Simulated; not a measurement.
# Cs2InFeCl6, a composed functional: a self-consistent calculation at fixed positions

Program: an electronic-structure code (development build), plane waves with its own PAW datasets. The cell is a known structure type with other elements put in, then strained and with its atoms displaced. It was generated, and needn't be a real material.

## Input

Lengths are in Å, energies in eV and positions fractional. Keys for the starting density, mixing and convergence are left out.

```yaml
crystal:
  lattice:
    - [-0.073601, 5.020769, 5.102357]
    - [5.075644, -0.121104, 5.14986]
    - [5.04738, 5.040008, -0.092839]
  atoms:
    - { symbol: Cs, position: [0.261948, 0.256808, 0.208629] }
    - { symbol: Cs, position: [0.760025, 0.769451, 0.706559] }
    - { symbol: In, position: [0.96368, 0.033467, 0.985182] }
    - { symbol: Fe, position: [0.45874, 0.526977, 0.562133] }
    - { symbol: Cl, position: [0.789097, 0.27286, 0.215084] }
    - { symbol: Cl, position: [0.274341, 0.736564, 0.256413] }
    - { symbol: Cl, position: [0.232746, 0.795283, 0.76032] }
    - { symbol: Cl, position: [0.78096, 0.229484, 0.752579] }
    - { symbol: Cl, position: [0.261197, 0.220871, 0.721226] }
    - { symbol: Cl, position: [0.743412, 0.709456, 0.270246] }
kpoints:
  mp_grid: { grid: [3, 3, 3], shift: [0.5, 0.5, 0.5] }
magnetization:
  spin_polarized: false
scf:
  occupations: { method: fermi_dirac }
  lower_state_search: "off"
hamiltonian:
  pseudopotentials: { kind: paw }
  xc: { exchange: r2scan, correlation: pbe }
basis:
  ecutwfc: 500
```

## Result

- Free energy: -27981.7095 eV per cell, -2798.1710 eV per atom (its zero depends on the PAW datasets)
- Energy extrapolated to zero smearing: -27981.6508 eV per cell
- Valence electrons: 89
- k-points at the start of the run: 14
- Spin: not polarised

Electrons near each atom are the smooth valence density's integral over a sphere (radii in Å: Cs 1.40, In 1.40, Fe 1.40, Cl 1.28). The spheres may overlap, only waves up to 11 Å⁻¹ are summed, and the values aren't ionic charges.

| Atom | Electrons |
|---|---|
| Cs 1 | 6.70 |
| Cs 2 | 6.70 |
| In 3 | 11.68 |
| Fe 4 | 15.08 |
| Cl 5 | 6.28 |
| Cl 6 | 6.24 |
| Cl 7 | 6.36 |
| Cl 8 | 6.46 |
| Cl 9 | 6.29 |
| Cl 10 | 6.25 |

Long-wave Fourier components of the smooth valence density, as its integral over the cell times exp(-iG·r), in electrons:

| h k l | d, Å | Re | Im |
|---|---|---|---|
| 0 1 0 | 5.988 | -2.41 | 0.01 |
| 0 0 1 | 5.943 | -2.89 | 6.38 |
| 1 0 0 | 5.915 | -1.77 | -1.52 |
| 1 1 1 | 5.801 | -2.37 | 5.34 |
| 1 1 0 | 5.171 | 23.4 | -2.94 |
| 0 1 1 | 5.097 | 21.5 | -5.70 |
| 1 0 1 | 5.089 | 23.3 | 1.60 |
| 0 1 -1 | 3.678 | 19.3 | -8.24 |
| 1 0 -1 | 3.647 | 18.0 | 6.34 |
| 1 -1 0 | 3.638 | 19.0 | 8.21 |
| 1 2 1 | 3.614 | 20.5 | -6.47 |
| 2 1 1 | 3.578 | 19.8 | 0.84 |
| 1 1 2 | 3.566 | 16.3 | 1.12 |
| 1 1 -1 | 3.135 | 1.11 | -6.43 |

This state isn't known to be the ground state.
